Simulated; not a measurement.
# Th4Si8Mn8, a composed functional: a self-consistent calculation at fixed positions

Program: an electronic-structure code (development build), plane waves with its own PAW datasets. The cell is strained, with displaced atoms. It was generated, and needn't be a real material.

## Input

Lengths are in Å, energies in eV and positions fractional. Keys for the starting density, mixing and convergence are left out.

```yaml
crystal:
  lattice:
    - [-0.049692, 7.859391, -0.104035]
    - [7.895811, -0.049692, 0.149401]
    - [1.864062, 2.020296, -5.181891]
  atoms:
    - { symbol: Th, position: [0.997963, 0.99466, 0.023345] }
    - { symbol: Th, position: [0.990122, 0.49263, 0.017223] }
    - { symbol: Th, position: [0.490806, 0.982516, 0.015539] }
    - { symbol: Th, position: [0.510398, 0.510464, 0.989898] }
    - { symbol: Si, position: [0.189221, 0.194067, 0.230582] }
    - { symbol: Si, position: [0.196114, 0.676507, 0.240578] }
    - { symbol: Si, position: [0.691033, 0.200564, 0.219667] }
    - { symbol: Si, position: [0.690867, 0.707343, 0.219291] }
    - { symbol: Si, position: [0.306333, 0.301384, 0.777112] }
    - { symbol: Si, position: [0.3125, 0.810618, 0.773587] }
    - { symbol: Si, position: [0.789176, 0.284071, 0.801087] }
    - { symbol: Si, position: [0.810908, 0.807027, 0.784312] }
    - { symbol: Mn, position: [0.377082, 0.140339, 0.514321], spin: 4.5 }
    - { symbol: Mn, position: [0.385018, 0.626958, 0.499297], spin: 4.5 }
    - { symbol: Mn, position: [0.876156, 0.12398, 0.509475], spin: 4.5 }
    - { symbol: Mn, position: [0.877834, 0.634763, 0.498924], spin: 4.5 }
    - { symbol: Mn, position: [0.140104, 0.378724, 0.492573], spin: 4.5 }
    - { symbol: Mn, position: [0.110023, 0.869277, 0.501867], spin: 4.5 }
    - { symbol: Mn, position: [0.623172, 0.391378, 0.486701], spin: 4.5 }
    - { symbol: Mn, position: [0.614856, 0.880832, 0.515387], spin: 4.5 }
kpoints:
  mp_grid: { grid: [3, 3, 4], shift: [0.5, 0.0, 0.5] }
magnetization:
  spin_polarized: true
scf:
  occupations: { method: fermi_dirac, width: 0.0709 }
hamiltonian:
  pseudopotentials: { kind: paw }
  xc: { exchange: r2scan, correlation: pbe }
basis:
  ecutwfc: 500
```

## Result

- Free energy: -89321.0209 eV per cell, -4466.0510 eV per atom (its zero depends on the PAW datasets)
- Energy extrapolated to zero smearing: -89320.9617 eV per cell
- Valence electrons: 200
- k-points at the start of the run: 18
- Spin: collinear
- Total spin moment of the cell: about 0.0 μB

Electrons near each atom are the smooth valence density's integral over a sphere (radii in Å: Th 1.40, Si 1.40, Mn 1.40). The spheres may overlap, only waves up to 11 Å⁻¹ are summed, and the values aren't ionic charges. The spin moments are the program's own, from other spheres that don't overlap.

| Atom | Electrons | Spin moment, μB |
|---|---|---|
| Th 1 | 8.64 | -0.05 |
| Th 2 | 8.62 | 0.07 |
| Th 3 | 8.67 | -0.05 |
| Th 4 | 8.66 | 0.06 |
| Si 5 | 3.93 | -0.02 |
| Si 6 | 4.01 | 0.02 |
| Si 7 | 4.02 | -0.02 |
| Si 8 | 4.08 | 0.02 |
| Si 9 | 4.02 | 0.02 |
| Si 10 | 3.92 | -0.01 |
| Si 11 | 3.92 | 0.01 |
| Si 12 | 4.08 | -0.02 |
| Mn 13 | 14.75 | 2.92 |
| Mn 14 | 14.76 | -2.94 |
| Mn 15 | 14.69 | 3.04 |
| Mn 16 | 14.64 | -3.14 |
| Mn 17 | 14.71 | -3.03 |
| Mn 18 | 14.70 | 3.02 |
| Mn 19 | 14.68 | -3.08 |
| Mn 20 | 14.73 | 2.96 |

Long-wave Fourier components of the smooth valence density, as its integral over the cell times exp(-iG·r), in electrons:

| h k l | d, Å | Re | Im |
|---|---|---|---|
| 0 1 0 | 7.470 | -0.97 | 2.46 |
| 1 0 0 | 7.286 | -1.75 | 0.73 |
| 1 -1 0 | 5.601 | 4.51 | 0.75 |
| 1 0 1 | 5.261 | 0.77 | -0.89 |
| 0 0 1 | 5.189 | -69.1 | -0.94 |
| 0 1 1 | 5.108 | 0.89 | 2.53 |
| 1 1 0 | 4.900 | 0.17 | 0.99 |
| 1 1 1 | 4.868 | -0.35 | -6.62 |
| 1 -1 1 | 3.895 | -4.74 | 0.69 |
| 0 2 0 | 3.735 | 9.96 | 1.03 |
| 0 1 -1 | 3.732 | 1.63 | -3.19 |
| 1 -1 -1 | 3.724 | -3.28 | -0.49 |
| 2 0 1 | 3.706 | 4.80 | -0.87 |
| 0 2 1 | 3.643 | 13.6 | -0.41 |

This state isn't known to be the ground state.
